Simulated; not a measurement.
# Cl3BrBe2, r2SCAN: a self-consistent calculation at fixed positions

Program: an electronic-structure code (development build), plane waves with its own PAW datasets. The cell is a crystal's, with a point defect. It was generated, and needn't be a real material.

## Input

Lengths are in Å, energies in eV and positions fractional. Keys for the starting density, mixing and convergence are left out.

```yaml
crystal:
  lattice:
    - [0.00273, -0.000316, 5.115387]
    - [5.168343, -0.011874, 0.002761]
    - [2.571789, 4.810874, -2.556609]
  atoms:
    - { symbol: Cl, position: [0.097271, 0.088292, 0.232835] }
    - { symbol: Br, position: [0.859315, 0.876142, 0.800667] }
    - { symbol: Cl, position: [0.370128, 0.282943, 0.815709] }
    - { symbol: Cl, position: [0.588582, 0.686681, 0.22985] }
    - { symbol: Be, position: [0.320642, 0.962792, 0.976464] }
    - { symbol: Be, position: [0.785091, 0.974077, 0.014686] }
kpoints:
  mp_grid: { grid: [4, 4, 4], shift: [0.5, 0.0, 0.5] }
magnetization:
  spin_polarized: false
scf:
  occupations: { method: fermi_dirac, width: 0.0179 }
  lower_state_search: "off"
hamiltonian:
  pseudopotentials: { kind: paw }
  xc: r2scan
basis:
  ecutwfc: 500
```

## Result

- Free energy: -6235.2592 eV per cell, -1039.2099 eV per atom (its zero depends on the PAW datasets)
- Energy extrapolated to zero smearing: -6235.2592 eV per cell
- Valence electrons: 32
- k-points at the start of the run: 32
- Spin: not polarised

Electrons near each atom are the smooth valence density's integral over a sphere (radii in Å: Cl 1.28, Br 1.40, Be 1.31). The spheres may overlap, only waves up to 11 Å⁻¹ are summed, and the values aren't ionic charges.

| Atom | Electrons |
|---|---|
| Cl 1 | 6.35 |
| Br 2 | 6.42 |
| Cl 3 | 6.50 |
| Cl 4 | 6.51 |
| Be 5 | 4.14 |
| Be 6 | 3.37 |

Long-wave Fourier components of the smooth valence density, as its integral over the cell times exp(-iG·r), in electrons:

| h k l | d, Å | Re | Im |
|---|---|---|---|
| 0 0 1 | 4.817 | 7.30 | -1.07 |
| 0 1 0 | 4.563 | 6.98 | 0.67 |
| 0 1 1 | 4.546 | 6.40 | -0.40 |
| 1 0 -1 | 4.518 | -0.69 | 0.14 |
| 1 0 0 | 4.518 | -0.83 | -0.28 |
| 1 1 0 | 3.638 | -1.97 | -0.95 |
| 1 -1 -1 | 3.634 | -0.71 | 0.54 |
| 1 1 -1 | 2.907 | 10.4 | 4.06 |
| 1 -1 0 | 2.905 | 11.5 | 0.43 |
| 1 1 1 | 2.898 | -12.2 | -1.70 |
| 1 -1 -2 | 2.897 | -11.9 | -2.87 |
| 0 1 -1 | 2.733 | -1.16 | 0.03 |
| 0 1 2 | 2.722 | 0.02 | 0.14 |
| 1 0 -2 | 2.720 | -0.59 | 0.67 |

This state isn't known to be the ground state.
